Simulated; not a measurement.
# Nd2Pd2K2O6, a composed functional: a self-consistent calculation at fixed positions

Program: an electronic-structure code (development build), plane waves with its own PAW datasets. The cell is strained, with displaced atoms. It was generated, and needn't be a real material.

## Input

Lengths are in Å, energies in eV and positions fractional. Keys for the starting density, mixing and convergence are left out.

```yaml
crystal:
  lattice:
    - [0.033371, 3.974202, -0.049267]
    - [6.48006, -1.931241, 0.051884]
    - [1.84412, 0.105051, -7.097168]
  atoms:
    - { symbol: Nd, position: [0.639452, 0.291203, 0.921911] }
    - { symbol: Nd, position: [0.375862, 0.706187, 0.079597] }
    - { symbol: Pd, position: [0.01276, 0.002804, 0.206686] }
    - { symbol: Pd, position: [0.969984, 0.990822, 0.763719] }
    - { symbol: K, position: [0.339404, 0.701549, 0.561404] }
    - { symbol: K, position: [0.682632, 0.28717, 0.429991] }
    - { symbol: O, position: [0.831484, 0.634918, 0.888079] }
    - { symbol: O, position: [0.178886, 0.340684, 0.127384] }
    - { symbol: O, position: [0.522027, 0.999593, 0.793598] }
    - { symbol: O, position: [0.51941, 0.010895, 0.192671] }
    - { symbol: O, position: [0.178935, 0.302998, 0.717503] }
    - { symbol: O, position: [0.860257, 0.696557, 0.277651] }
kpoints:
  mp_grid: { grid: [5, 3, 3], shift: [0.0, 0.0, 0.0] }
magnetization:
  spin_polarized: false
scf:
  occupations: { method: methfessel_paxton, width: 0.0298 }
  lower_state_search: "off"
hamiltonian:
  pseudopotentials: { kind: paw }
  xc: { exchange: { pbe: 0.13, b88: 0.87 }, correlation: pbesol }
basis:
  ecutwfc: 420
```

## Result

- Free energy: -35237.4919 eV per cell, -2936.4577 eV per atom (its zero depends on the PAW datasets)
- Energy extrapolated to zero smearing: -35237.4915 eV per cell
- Valence electrons: 118
- k-points at the start of the run: 23
- Spin: not polarised

Electrons near each atom are the smooth valence density's integral over a sphere (radii in Å: Nd 1.40, Pd 1.40, K 1.40, O 0.95). The spheres may overlap, only waves up to 11 Å⁻¹ are summed, and the values aren't ionic charges.

| Atom | Electrons |
|---|---|
| Nd 1 | 11.67 |
| Nd 2 | 11.60 |
| Pd 3 | 17.80 |
| Pd 4 | 17.80 |
| K 5 | 7.89 |
| K 6 | 7.89 |
| O 7 | 5.63 |
| O 8 | 5.62 |
| O 9 | 5.78 |
| O 10 | 5.75 |
| O 11 | 5.63 |
| O 12 | 5.67 |

Long-wave Fourier components of the smooth valence density, as its integral over the cell times exp(-iG·r), in electrons:

| h k l | d, Å | Re | Im |
|---|---|---|---|
| 0 0 1 | 7.103 | 22.2 | -0.23 |
| 0 1 0 | 6.295 | 22.9 | -0.49 |
| 0 1 1 | 5.423 | 10.2 | 0.30 |
| 0 1 -1 | 4.221 | -2.91 | -0.55 |
| 1 0 0 | 3.800 | 9.82 | 2.87 |
| 1 -1 0 | 3.778 | 9.80 | 2.02 |
| 0 0 2 | 3.552 | -23.7 | -5.18 |
| 1 0 1 | 3.497 | -3.15 | 0.28 |
| 0 1 2 | 3.484 | -24.1 | -4.71 |
| 1 -1 -1 | 3.407 | 5.01 | -1.49 |
| 1 -1 1 | 3.268 | 2.20 | -0.30 |
| 1 0 -1 | 3.221 | 2.19 | 1.60 |
| 0 2 1 | 3.184 | 1.17 | 1.54 |
| 0 2 0 | 3.147 | 2.37 | -0.86 |

This state isn't known to be the ground state.
